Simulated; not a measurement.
# SmPd2Ga2, r2SCAN: a self-consistent calculation at fixed positions

Program: an electronic-structure code (development build), plane waves with its own PAW datasets. The cell is strained, with displaced atoms. It was generated, and needn't be a real material.

## Input

Lengths are in Å, energies in eV and positions fractional. Keys for the starting density, mixing and convergence are left out.

```yaml
crystal:
  lattice:
    - [0.062103, 4.100077, -0.012482]
    - [4.192321, 0.062103, 0.010206]
    - [2.11461, 2.096502, -5.054292]
  atoms:
    - { symbol: Sm, position: [0.98201, 0.991174, 0.032709] }
    - { symbol: Pd, position: [0.78124, 0.235381, 0.502997] }
    - { symbol: Pd, position: [0.236311, 0.765822, 0.508648] }
    - { symbol: Ga, position: [0.381766, 0.380171, 0.236619] }
    - { symbol: Ga, position: [0.624293, 0.631095, 0.768024] }
kpoints:
  mp_grid: { grid: [5, 5, 4], shift: [0.0, 0.0, 0.0] }
magnetization:
  spin_polarized: false
scf:
  occupations: { method: tetrahedron }
hamiltonian:
  pseudopotentials: { kind: paw }
  xc: r2scan
basis:
  ecutwfc: 500
```

## Result

- Free energy: -29808.5865 eV per cell, -5961.7173 eV per atom (its zero depends on the PAW datasets)
- Valence electrons: 78
- k-points at the start of the run: 51
- Spin: not polarised

Electrons near each atom are the smooth valence density's integral over a sphere (radii in Å: Sm 1.40, Pd 1.40, Ga 1.40). The spheres may overlap, only waves up to 11 Å⁻¹ are summed, and the values aren't ionic charges.

| Atom | Electrons |
|---|---|
| Sm 1 | 13.74 |
| Pd 2 | 17.62 |
| Pd 3 | 17.61 |
| Ga 4 | 12.56 |
| Ga 5 | 12.54 |

Long-wave Fourier components of the smooth valence density, as its integral over the cell times exp(-iG·r), in electrons:

| h k l | d, Å | Re | Im |
|---|---|---|---|
| 0 0 1 | 5.053 | -16.2 | -1.46 |
| 0 1 0 | 3.878 | -1.20 | 1.09 |
| 0 1 1 | 3.864 | -8.51 | -0.67 |
| 1 0 1 | 3.806 | -8.34 | -0.14 |
| 1 0 0 | 3.790 | -0.46 | 1.26 |
| 1 1 1 | 2.975 | 3.51 | 0.65 |
| 1 -1 0 | 2.887 | 4.15 | 1.90 |
| 0 1 -1 | 2.632 | 16.3 | 1.67 |
| 0 1 2 | 2.619 | 19.0 | -3.42 |
| 1 0 2 | 2.610 | 18.9 | -2.93 |
| 1 0 -1 | 2.595 | 14.0 | 2.35 |
| 1 1 2 | 2.565 | 30.0 | -4.65 |
| 1 1 0 | 2.563 | 27.7 | 0.01 |
| 0 0 2 | 2.526 | 10.3 | -3.85 |

This state isn't known to be the ground state.
